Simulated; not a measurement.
# K4Hg2Pt4, a composed functional: a self-consistent calculation at fixed positions

Program: an electronic-structure code (development build), plane waves with its own PAW datasets. The cell is a known structure type with other elements put in, then strained and with its atoms displaced. It was generated, and needn't be a real material.

## Input

Lengths are in Å, energies in eV and positions fractional. Keys for the starting density, mixing and convergence are left out.

```yaml
crystal:
  lattice:
    - [0.00069, -0.004254, 6.377813]
    - [6.500588, -3.435904, 3.19189]
    - [6.488902, 3.415108, -3.190489]
  atoms:
    - { symbol: K, position: [0.325918, 0.019549, 0.673004] }
    - { symbol: K, position: [0.6736, 0.989879, 0.314825] }
    - { symbol: K, position: [0.122522, 0.704018, 0.003226] }
    - { symbol: K, position: [0.769451, 0.340741, 0.927765] }
    - { symbol: Hg, position: [0.223895, 0.518868, 0.498286] }
    - { symbol: Hg, position: [0.804856, 0.453023, 0.517568] }
    - { symbol: Pt, position: [0.337687, 0.762043, 0.446628] }
    - { symbol: Pt, position: [0.621861, 0.25089, 0.515647] }
    - { symbol: Pt, position: [0.161902, 0.410298, 0.739155] }
    - { symbol: Pt, position: [0.805818, 0.5997, 0.201484] }
kpoints:
  mp_grid: { grid: [2, 2, 2], shift: [0, 0, 0] }
magnetization:
  spin_polarized: false
scf:
  occupations: { method: cold, width: 0.1362 }
hamiltonian:
  pseudopotentials: { kind: paw }
  xc:
    exchange: pbe
    correlation: pbe
    exx: { coeff: 0.215, omega: 0.304 }
basis:
  ecutwfc: 420
```

## Result

The hybrid ran on the mesh above. Its free energy and density were then corrected to a 4×3×3 mesh, by adding the change that a PBE run showed between the two meshes.

- Free energy: -83874.5898 eV per cell, -8387.4590 eV per atom (its zero depends on the PAW datasets)
- Valence electrons: 148
- k-points at the start of the run: 8
- Spin: not polarised

Electrons near each atom are the smooth valence density's integral over a sphere (radii in Å: K 1.40, Hg 1.40, Pt 1.40). The spheres may overlap, only waves up to 11 Å⁻¹ are summed, and the values aren't ionic charges.

| Atom | Electrons |
|---|---|
| K 1 | 7.88 |
| K 2 | 7.87 |
| K 3 | 7.85 |
| K 4 | 7.88 |
| Hg 5 | 19.75 |
| Hg 6 | 19.76 |
| Pt 7 | 17.19 |
| Pt 8 | 17.22 |
| Pt 9 | 18.22 |
| Pt 10 | 17.22 |

Long-wave Fourier components of the smooth valence density, as its integral over the cell times exp(-iG·r), in electrons:

| h k l | d, Å | Re | Im |
|---|---|---|---|
| 0 1 1 | 6.495 | 47.7 | 3.89 |
| 0 1 0 | 6.065 | -50.8 | -1.78 |
| 0 0 1 | 6.049 | -54.6 | 1.58 |
| 1 1 0 | 5.725 | -3.94 | 2.15 |
| 1 0 -1 | 5.724 | -7.97 | 4.25 |
| 1 1 -1 | 4.670 | -7.89 | -0.50 |
| 1 0 0 | 4.664 | 2.10 | 0.24 |
| 1 2 0 | 3.796 | 20.3 | 1.20 |
| 1 -1 -1 | 3.792 | 35.3 | -5.02 |
| 1 0 -2 | 3.787 | -14.1 | 5.25 |
| 1 1 1 | 3.785 | -14.1 | -4.82 |
| 0 2 1 | 3.665 | -36.0 | -4.57 |
| 0 1 2 | 3.654 | -23.3 | 6.29 |
| 1 2 1 | 3.583 | -7.27 | -4.76 |

This state isn't known to be the ground state.
